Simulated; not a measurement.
# Ti2C2, r2SCAN: a self-consistent calculation at fixed positions

Program: an electronic-structure code (development build), plane waves with its own PAW datasets. The cell is strained, with displaced atoms. It was generated, and needn't be a real material.

## Input

Lengths are in Å, energies in eV and positions fractional. Keys for the starting density, mixing and convergence are left out.

```yaml
crystal:
  lattice:
    - [-2.085341, 0.038378, 2.067153]
    - [2.060906, -0.083455, 2.042717]
    - [-0.121833, 4.260585, -0.045076]
  atoms:
    - { symbol: Ti, position: [0.942917, 0.023767, 0.984526] }
    - { symbol: Ti, position: [0.449941, 0.504717, 0.523533] }
    - { symbol: C, position: [0.023343, 0.012974, 0.4988] }
    - { symbol: C, position: [0.488431, 0.520644, 0.964658] }
kpoints:
  mp_grid: { grid: [6, 6, 4], shift: [0.0, 0.0, 0.5] }
magnetization:
  spin_polarized: false
scf:
  occupations: { method: gaussian, width: 0.1444 }
  lower_state_search: "off"
hamiltonian:
  pseudopotentials: { kind: paw }
  xc: r2scan
basis:
  ecutwfc: 500
```

## Result

- Free energy: -5514.5108 eV per cell, -1378.6277 eV per atom (its zero depends on the PAW datasets)
- Energy extrapolated to zero smearing: -5514.5093 eV per cell
- Valence electrons: 32
- k-points at the start of the run: 72
- Spin: not polarised

Electrons near each atom are the smooth valence density's integral over a sphere (radii in Å: Ti 1.40, C 1.06). The spheres may overlap, only waves up to 11 Å⁻¹ are summed, and the values aren't ionic charges.

| Atom | Electrons |
|---|---|
| Ti 1 | 12.01 |
| Ti 2 | 12.25 |
| C 3 | 4.18 |
| C 4 | 4.22 |

Long-wave Fourier components of the smooth valence density, as its integral over the cell times exp(-iG·r), in electrons:

| h k l | d, Å | Re | Im |
|---|---|---|---|
| 0 0 1 | 4.254 | -0.05 | 2.95 |
| 1 0 0 | 2.936 | -0.14 | -0.25 |
| 0 1 0 | 2.898 | -0.09 | -0.74 |
| 0 1 -1 | 2.461 | 8.28 | 0.08 |
| 1 0 1 | 2.445 | 7.74 | 3.42 |
| 1 0 -1 | 2.388 | 7.40 | 4.80 |
| 0 1 1 | 2.335 | 7.97 | -1.36 |
| 0 0 2 | 2.127 | 12.9 | 0.19 |
| 1 -1 0 | 2.070 | 11.9 | 4.26 |
| 1 1 0 | 2.054 | 12.3 | 1.96 |
| 1 -1 1 | 1.906 | -0.81 | 2.23 |
| 1 1 -1 | 1.866 | 0.36 | -1.40 |
| 1 1 1 | 1.834 | -0.14 | 1.14 |
| 1 -1 -1 | 1.821 | 0.15 | -0.30 |

This state isn't known to be the ground state.
